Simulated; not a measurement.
# Sn2LiRu, PBEsol with spin-orbit coupling: a self-consistent calculation at fixed positions

Program: an electronic-structure code (development build), plane waves with its own PAW datasets. The cell is a known structure type with other elements put in, then strained and with its atoms displaced. It was generated, and needn't be a real material.

## Input

Lengths are in Å, energies in eV and positions fractional. Keys for the starting density, mixing and convergence are left out.

```yaml
crystal:
  lattice:
    - [0.054072, 3.24292, 3.268943]
    - [3.314137, 0.025278, 3.297737]
    - [3.325417, 3.282994, 0.013998]
  atoms:
    - { symbol: Sn, position: [0.246262, 0.253579, 0.276916] }
    - { symbol: Sn, position: [0.723267, 0.753589, 0.755342] }
    - { symbol: Li, position: [0.999773, 0.96948, 0.008372] }
    - { symbol: Ru, position: [0.483584, 0.514327, 0.489794], spin: 2, spin_axis: [0.71163, 0.70255, 0.003] }
kpoints:
  mp_grid: { grid: [5, 5, 5], shift: [0.0, 0.0, 0.5] }
magnetization:
  noncollinear: true
  spin_orbit: true
scf:
  occupations: { method: fermi_dirac }
hamiltonian:
  pseudopotentials: { kind: paw_fr }
  xc: pbesol
basis:
  ecutwfc: 420
```

## Result

- Free energy: -17925.5412 eV per cell, -4481.3853 eV per atom (its zero depends on the PAW datasets)
- Energy extrapolated to zero smearing: -17925.5130 eV per cell
- Valence electrons: 47
- k-points at the start of the run: 125
- Spin: spinor wavefunctions, with every site's spin moment under 0.01 μB

Electrons near each atom are the smooth valence density's integral over a sphere (radii in Å: Sn 1.40, Li 1.40, Ru 1.40). The spheres may overlap, only waves up to 11 Å⁻¹ are summed, and the values aren't ionic charges.

| Atom | Electrons |
|---|---|
| Sn 1 | 12.35 |
| Sn 2 | 12.34 |
| Li 3 | 2.89 |
| Ru 4 | 15.15 |

Long-wave Fourier components of the smooth valence density, as its integral over the cell times exp(-iG·r), in electrons:

| h k l | d, Å | Re | Im |
|---|---|---|---|
| 1 1 1 | 3.815 | -6.85 | -0.69 |
| 0 0 1 | 3.794 | -10.8 | -0.74 |
| 0 1 0 | 3.776 | -9.49 | 1.47 |
| 1 0 0 | 3.732 | -10.7 | -1.33 |
| 0 1 1 | 3.292 | -4.97 | 2.19 |
| 1 1 0 | 3.276 | -5.06 | -0.76 |
| 1 0 1 | 3.250 | -5.06 | 1.73 |
| 1 2 1 | 2.337 | 21.2 | -0.19 |
| 1 1 2 | 2.336 | 21.0 | -0.43 |
| 0 1 -1 | 2.313 | 21.0 | 0.27 |
| 1 0 -1 | 2.307 | 20.9 | 2.80 |
| 2 1 1 | 2.302 | 20.6 | 2.32 |
| 1 -1 0 | 2.290 | 20.7 | 2.50 |
| 1 2 2 | 1.999 | -6.40 | 0.44 |

This state isn't known to be the ground state.
